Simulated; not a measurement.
# Pd5ZnSe, a composed functional: a self-consistent calculation at fixed positions

Program: an electronic-structure code (development build), plane waves with its own PAW datasets. The cell is strained, with displaced atoms. It was generated, and needn't be a real material.

## Input

Lengths are in Å, energies in eV and positions fractional. Keys for the starting density, mixing and convergence are left out.

```yaml
crystal:
  lattice:
    - [3.875623, 0.003639, 0.008668]
    - [0.003639, 3.866159, -0.001094]
    - [0.015224, -0.001921, 6.79564]
  atoms:
    - { symbol: Pd, position: [0.485865, 0.997963, 0.731599] }
    - { symbol: Pd, position: [0.997661, 0.479753, 0.723096] }
    - { symbol: Pd, position: [0.505836, 0.973156, 0.279934] }
    - { symbol: Pd, position: [0.993666, 0.503304, 0.274772] }
    - { symbol: Pd, position: [0.020526, 0.007247, 0.997971] }
    - { symbol: Zn, position: [0.476835, 0.481056, 0.998181] }
    - { symbol: Se, position: [0.018713, 0.01456, 0.49614] }
kpoints:
  mp_grid: { grid: [5, 5, 3], shift: [0.0, 0.0, 0.5] }
magnetization:
  spin_polarized: false
scf:
  occupations: { method: fermi_dirac }
  lower_state_search: "off"
hamiltonian:
  pseudopotentials: { kind: paw }
  xc: { exchange: { pbe: 0.53, rpbe: 0.47 }, correlation: pbe }
basis:
  ecutwfc: 420
```

## Result

- Free energy: -43677.0817 eV per cell, -6239.5831 eV per atom (its zero depends on the PAW datasets)
- Energy extrapolated to zero smearing: -43677.0506 eV per cell
- Valence electrons: 118
- k-points at the start of the run: 38
- Spin: not polarised

Electrons near each atom are the smooth valence density's integral over a sphere (radii in Å: Pd 1.40, Zn 1.40, Se 1.40). The spheres may overlap, only waves up to 11 Å⁻¹ are summed, and the values aren't ionic charges.

| Atom | Electrons |
|---|---|
| Pd 1 | 17.59 |
| Pd 2 | 17.58 |
| Pd 3 | 17.58 |
| Pd 4 | 17.58 |
| Pd 5 | 17.51 |
| Zn 6 | 11.52 |
| Se 7 | 15.69 |

Long-wave Fourier components of the smooth valence density, as its integral over the cell times exp(-iG·r), in electrons:

| h k l | d, Å | Re | Im |
|---|---|---|---|
| 0 0 1 | 6.796 | 2.63 | 0.13 |
| 1 0 0 | 3.876 | 16.5 | -4.59 |
| 0 1 0 | 3.866 | 16.4 | -1.88 |
| 0 0 2 | 3.398 | -15.1 | 2.54 |
| 1 0 1 | 3.373 | -6.11 | -1.98 |
| 0 1 -1 | 3.361 | -11.2 | -0.99 |
| 1 0 -1 | 3.360 | -9.90 | -1.31 |
| 0 1 1 | 3.360 | -3.65 | -0.55 |
| 1 1 0 | 2.740 | -14.6 | -6.15 |
| 1 -1 0 | 2.735 | -13.8 | 0.98 |
| 1 0 2 | 2.561 | 11.8 | -4.65 |
| 0 1 -2 | 2.553 | 13.1 | -5.04 |
| 0 1 2 | 2.551 | 11.0 | -0.80 |
| 1 0 -2 | 2.549 | 12.3 | -2.40 |

This state isn't known to be the ground state.
